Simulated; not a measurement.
# Si6Ag4Ca6, a composed functional: a self-consistent calculation at fixed positions

Program: an electronic-structure code (development build), plane waves with its own PAW datasets. The cell is a known structure type with other elements put in, at an estimated volume. It was generated, and needn't be a real material.

## Input

Lengths are in Å, energies in eV and positions fractional. Keys for the starting density, mixing and convergence are left out.

```yaml
crystal:
  lattice:
    - [6.677541, 0.0, 0.0]
    - [0.0, 6.677541, 0.0]
    - [0.0, 0.0, 6.797748]
  atoms:
    - { symbol: Si, position: [0.25, 0.25, 0.25] }
    - { symbol: Si, position: [0.25, 0.25, 0.75] }
    - { symbol: Si, position: [0.75, 0.75, 0.75] }
    - { symbol: Si, position: [0.75, 0.75, 0.25] }
    - { symbol: Ag, position: [0.0, 0.0, 0.0] }
    - { symbol: Ag, position: [0.5, 0.0, 0.5] }
    - { symbol: Ag, position: [0.5, 0.5, 0.0] }
    - { symbol: Ag, position: [0.0, 0.5, 0.5] }
    - { symbol: Ca, position: [0.0, 0.0, 0.5] }
    - { symbol: Ca, position: [0.5, 0.0, 0.0] }
    - { symbol: Ca, position: [0.5, 0.5, 0.5] }
    - { symbol: Ca, position: [0.0, 0.5, 0.0] }
    - { symbol: Si, position: [0.25, 0.75, 0.25] }
    - { symbol: Si, position: [0.75, 0.25, 0.75] }
    - { symbol: Ca, position: [0.75, 0.25, 0.25] }
    - { symbol: Ca, position: [0.25, 0.75, 0.75] }
kpoints:
  mp_grid: { grid: [3, 3, 3], shift: [0.0, 0.0, 0.5] }
magnetization:
  spin_polarized: false
scf:
  occupations: { method: methfessel_paxton, width: 0.0705 }
  lower_state_search: "off"
hamiltonian:
  pseudopotentials: { kind: paw }
  xc: { exchange: r2scan, correlation: pbe }
basis:
  ecutwfc: 500
```

## Result

- Free energy: -45176.2648 eV per cell, -2823.5166 eV per atom (its zero depends on the PAW datasets)
- Energy extrapolated to zero smearing: -45176.2615 eV per cell
- Valence electrons: 160
- k-points at the start of the run: 6
- Spin: not polarised

Electrons near each atom are the smooth valence density's integral over a sphere (radii in Å: Si 1.40, Ag 1.40, Ca 1.40). The spheres may overlap, only waves up to 11 Å⁻¹ are summed, and the values aren't ionic charges.

| Atom | Electrons |
|---|---|
| Si 1 | 3.17 |
| Si 2 | 3.17 |
| Si 3 | 3.17 |
| Si 4 | 3.17 |
| Ag 5 | 18.12 |
| Ag 6 | 18.12 |
| Ag 7 | 18.12 |
| Ag 8 | 18.12 |
| Ca 9 | 8.66 |
| Ca 10 | 8.66 |
| Ca 11 | 8.66 |
| Ca 12 | 8.66 |
| Si 13 | 3.16 |
| Si 14 | 3.16 |
| Ca 15 | 8.64 |
| Ca 16 | 8.64 |

Long-wave Fourier components of the smooth valence density, as its integral over the cell times exp(-iG·r), in electrons:

| h k l | d, Å | Re | Im |
|---|---|---|---|
| 0 1 1 | 4.764 | -10.1 | 0.00 |
| 0 1 -1 | 4.764 | 10.1 | 0.00 |
| 1 0 1 | 4.764 | 10.1 | 0.00 |
| 1 0 -1 | 4.764 | -10.1 | 0.00 |
| 1 1 0 | 4.722 | 10.0 | 0.00 |
| 1 -1 0 | 4.722 | -10.0 | 0.00 |
| 1 1 1 | 3.878 | 31.9 | 0.00 |
| 1 1 -1 | 3.878 | 31.9 | 0.00 |
| 1 -1 1 | 3.878 | 31.9 | 0.00 |
| 1 -1 -1 | 3.878 | 31.9 | 0.00 |
| 0 0 2 | 3.399 | 58.5 | 0.00 |
| 0 2 0 | 3.339 | 58.0 | 0.00 |
| 2 0 0 | 3.339 | 58.0 | 0.00 |
| 1 1 2 | 2.759 | -8.61 | 0.00 |

This state isn't known to be the ground state.
